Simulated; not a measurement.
# O4Rh2, PBE: a self-consistent calculation at fixed positions

Program: an electronic-structure code (development build), plane waves with its own PAW datasets. The cell is strained, with displaced atoms. It was generated, and needn't be a real material.

## Input

Lengths are in Å, energies in eV and positions fractional. Keys for the starting density, mixing and convergence are left out.

```yaml
crystal:
  lattice:
    - [4.623156, 0.03274, -0.143102]
    - [0.03274, 4.564196, -0.043616]
    - [-0.098504, -0.030023, 3.0324]
  atoms:
    - { symbol: O, position: [0.326428, 0.32465, 0.946811] }
    - { symbol: O, position: [0.198455, 0.808817, 0.529656] }
    - { symbol: O, position: [0.703294, 0.684563, 0.996516] }
    - { symbol: O, position: [0.788098, 0.165565, 0.468642] }
    - { symbol: Rh, position: [0.991569, 0.002495, 0.002531], spin: 1, spin_axis: [-0.03247, -0.0099, 0.99942] }
    - { symbol: Rh, position: [0.503326, 0.500481, 0.515687], spin: -1, spin_axis: [-0.03247, -0.0099, 0.99942] }
kpoints:
  mp_grid: { grid: [4, 4, 6], shift: [0.0, 0.5, 0.0] }
magnetization:
  noncollinear: true
  spin_orbit: false
scf:
  occupations: { method: fermi_dirac, width: 0.0165 }
hamiltonian:
  pseudopotentials: { kind: paw }
  xc: pbe
basis:
  ecutwfc: 420
```

## Result

- Free energy: -15069.4409 eV per cell, -2511.5735 eV per atom (its zero depends on the PAW datasets)
- Energy extrapolated to zero smearing: -15069.4390 eV per cell
- Valence electrons: 58
- k-points at the start of the run: 48
- Spin: spinor wavefunctions
- Total spin moment of the cell: about (0.0, 0.0, -0.3) μB

Electrons near each atom are the smooth valence density's integral over a sphere (radii in Å: O 0.95, Rh 1.40). The spheres may overlap, only waves up to 11 Å⁻¹ are summed, and the values aren't ionic charges. The spin moments are the program's own, under a smooth weight round each atom that overlaps its neighbours', so an atom can show some of a neighbour's spin and they needn't add up to the total.

| Atom | Electrons | Spin moment (x, y, z), μB |
|---|---|---|
| O 1 | 5.73 | 0.00, 0.00, -0.08 |
| O 2 | 5.68 | 0.00, 0.00, -0.03 |
| O 3 | 5.71 | 0.00, 0.00, -0.07 |
| O 4 | 5.72 | 0.00, 0.00, -0.02 |
| Rh 5 | 16.85 | 0.00, 0.00, -0.04 |
| Rh 6 | 17.19 | 0.00, 0.00, -0.14 |

Long-wave Fourier components of the smooth valence density, as its integral over the cell times exp(-iG·r), in electrons:

| h k l | d, Å | Re | Im |
|---|---|---|---|
| 1 0 0 | 4.616 | -1.03 | 1.49 |
| 0 1 0 | 4.563 | 0.10 | 0.34 |
| 1 1 0 | 3.267 | 25.1 | 2.03 |
| 1 -1 0 | 3.224 | 24.4 | 0.22 |
| 0 0 1 | 3.027 | -0.01 | 2.38 |
| 1 0 -1 | 2.608 | 10.9 | 2.31 |
| 0 1 -1 | 2.545 | 11.7 | 1.60 |
| 0 1 1 | 2.501 | 11.0 | -1.88 |
| 1 0 1 | 2.461 | 15.0 | -0.88 |
| 2 0 0 | 2.308 | 5.28 | 0.97 |
| 1 1 -1 | 2.288 | -10.6 | 0.19 |
| 0 2 0 | 2.282 | 7.31 | -0.74 |
| 1 -1 -1 | 2.242 | 10.8 | -1.81 |
| 1 -1 1 | 2.174 | 12.2 | 1.83 |

This state isn't known to be the ground state.
